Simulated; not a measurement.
# K2ScF6Na, BLYP: a self-consistent calculation at fixed positions

Program: an electronic-structure code (development build), plane waves with its own PAW datasets. The cell is strained, with displaced atoms. It was generated, and needn't be a real material.

## Input

Lengths are in Å, energies in eV and positions fractional. Keys for the starting density, mixing and convergence are left out.

```yaml
crystal:
  lattice:
    - [0.001514, 4.262711, 4.230436]
    - [4.214211, 0.01948, 4.21247]
    - [4.236515, 4.267048, -0.002824]
  atoms:
    - { symbol: K, position: [0.25484, 0.257461, 0.243471] }
    - { symbol: K, position: [0.756325, 0.740463, 0.747069] }
    - { symbol: Sc, position: [0.996456, 0.005705, 0.991704] }
    - { symbol: F, position: [0.759278, 0.240837, 0.231525] }
    - { symbol: F, position: [0.213417, 0.788599, 0.22017] }
    - { symbol: F, position: [0.225531, 0.768023, 0.769795] }
    - { symbol: F, position: [0.762211, 0.223555, 0.789145] }
    - { symbol: F, position: [0.233342, 0.244071, 0.769568] }
    - { symbol: F, position: [0.768419, 0.766411, 0.2327] }
    - { symbol: Na, position: [0.494059, 0.505912, 0.501609] }
kpoints:
  mp_grid: { grid: [4, 4, 4], shift: [0.5, 0.0, 0.5] }
magnetization:
  spin_polarized: false
scf:
  occupations: { method: cold, width: 0.0277 }
  lower_state_search: "off"
hamiltonian:
  pseudopotentials: { kind: paw }
  xc: blyp
total_charge: -1
basis:
  ecutwfc: 420
```

## Result

- Free energy: -11590.2936 eV per cell, -1159.0294 eV per atom (its zero depends on the PAW datasets)
- Energy extrapolated to zero smearing: -11590.2933 eV per cell
- Valence electrons: 81
- k-points at the start of the run: 32
- Spin: not polarised

Electrons near each atom are the smooth valence density's integral over a sphere (radii in Å: K 1.40, Sc 1.40, F 0.96, Na 1.40). The spheres may overlap, only waves up to 11 Å⁻¹ are summed, and the values aren't ionic charges.

| Atom | Electrons |
|---|---|
| K 1 | 7.85 |
| K 2 | 7.85 |
| Sc 3 | 10.96 |
| F 4 | 6.75 |
| F 5 | 6.77 |
| F 6 | 6.76 |
| F 7 | 6.78 |
| F 8 | 6.75 |
| F 9 | 6.76 |
| Na 10 | 8.52 |

Long-wave Fourier components of the smooth valence density, as its integral over the cell times exp(-iG·r), in electrons:

| h k l | d, Å | Re | Im |
|---|---|---|---|
| 0 0 1 | 4.901 | 6.71 | 0.40 |
| 1 1 1 | 4.896 | 5.50 | 0.38 |
| 1 0 0 | 4.894 | 5.57 | 0.10 |
| 0 1 0 | 4.866 | 4.63 | -0.19 |
| 1 0 1 | 4.255 | 16.1 | 0.69 |
| 0 1 1 | 4.224 | 15.4 | -1.64 |
| 1 1 0 | 4.223 | 15.4 | 1.47 |
| 1 1 2 | 3.006 | 13.0 | 0.25 |
| 2 1 1 | 3.003 | 12.8 | 0.59 |
| 1 0 -1 | 2.994 | 12.4 | 0.07 |
| 0 1 -1 | 2.992 | 13.1 | -0.86 |
| 1 -1 0 | 2.990 | 12.9 | -1.26 |
| 1 2 1 | 2.979 | 12.2 | 0.45 |
| 2 1 2 | 2.568 | -4.27 | 0.27 |

This state isn't known to be the ground state.
